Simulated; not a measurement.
# As4BrO6K, a composed functional: a self-consistent calculation at fixed positions

Program: an electronic-structure code (development build), plane waves with its own PAW datasets. The cell is strained, with displaced atoms. It was generated, and needn't be a real material.

## Input

Lengths are in Å, energies in eV and positions fractional. Keys for the starting density, mixing and convergence are left out.

```yaml
crystal:
  lattice:
    - [2.574879, 4.331897, 0.033624]
    - [-2.664162, 4.383445, 0.008266]
    - [0.043243, 0.041244, 8.942587]
  atoms:
    - { symbol: As, position: [0.33556, 0.329355, 0.212509] }
    - { symbol: As, position: [0.658582, 0.671686, 0.209998] }
    - { symbol: As, position: [0.31876, 0.343195, 0.795002] }
    - { symbol: As, position: [0.666927, 0.664649, 0.794826] }
    - { symbol: Br, position: [0.996524, 0.005481, 0.001591] }
    - { symbol: O, position: [0.49836, 0.492621, 0.32218] }
    - { symbol: O, position: [0.503628, 0.007783, 0.323624] }
    - { symbol: O, position: [0.005053, 0.500722, 0.319126] }
    - { symbol: O, position: [0.997527, 0.507176, 0.680679] }
    - { symbol: O, position: [0.496362, 0.012814, 0.680555] }
    - { symbol: O, position: [0.503304, 0.503695, 0.681969] }
    - { symbol: K, position: [0.999723, 0.995176, 0.495592] }
kpoints:
  mp_grid: { grid: [4, 4, 2], shift: [0.0, 0.0, 0.0] }
magnetization:
  spin_polarized: false
scf:
  occupations: { method: cold, width: 0.1274 }
  lower_state_search: "off"
hamiltonian:
  pseudopotentials: { kind: paw }
  xc: { exchange: pbe, correlation: pbe }
basis:
  ecutwfc: 420
```

## Result

- Free energy: -27150.2577 eV per cell, -2262.5215 eV per atom (its zero depends on the PAW datasets)
- Energy extrapolated to zero smearing: -27150.2577 eV per cell
- Valence electrons: 112
- k-points at the start of the run: 20
- Spin: not polarised

Electrons near each atom are the smooth valence density's integral over a sphere (radii in Å: As 1.40, Br 1.40, O 0.95, K 1.40). The spheres may overlap, only waves up to 11 Å⁻¹ are summed, and the values aren't ionic charges.

| Atom | Electrons |
|---|---|
| As 1 | 15.56 |
| As 2 | 15.00 |
| As 3 | 15.17 |
| As 4 | 15.15 |
| Br 5 | 6.04 |
| O 6 | 5.86 |
| O 7 | 5.80 |
| O 8 | 5.81 |
| O 9 | 5.82 |
| O 10 | 5.74 |
| O 11 | 5.83 |
| K 12 | 7.81 |

Long-wave Fourier components of the smooth valence density, as its integral over the cell times exp(-iG·r), in electrons:

| h k l | d, Å | Re | Im |
|---|---|---|---|
| 0 0 1 | 8.942 | -2.13 | -0.43 |
| 0 1 0 | 4.530 | -23.5 | -0.18 |
| 0 0 2 | 4.471 | -49.8 | 2.18 |
| 1 0 0 | 4.450 | -23.0 | -0.66 |
| 1 1 0 | 4.357 | -23.3 | 0.85 |
| 0 1 -1 | 4.047 | -3.19 | 1.47 |
| 0 1 1 | 4.035 | -4.54 | -1.22 |
| 1 0 1 | 4.005 | -3.38 | 1.32 |
| 1 0 -1 | 3.963 | -3.46 | -1.27 |
| 1 1 1 | 3.932 | -2.99 | -1.30 |
| 1 1 -1 | 3.902 | -4.35 | -0.59 |
| 0 1 -2 | 3.188 | 31.9 | 1.27 |
| 0 1 2 | 3.176 | 32.6 | -0.84 |
| 1 0 2 | 3.175 | 31.9 | 0.74 |

This state isn't known to be the ground state.
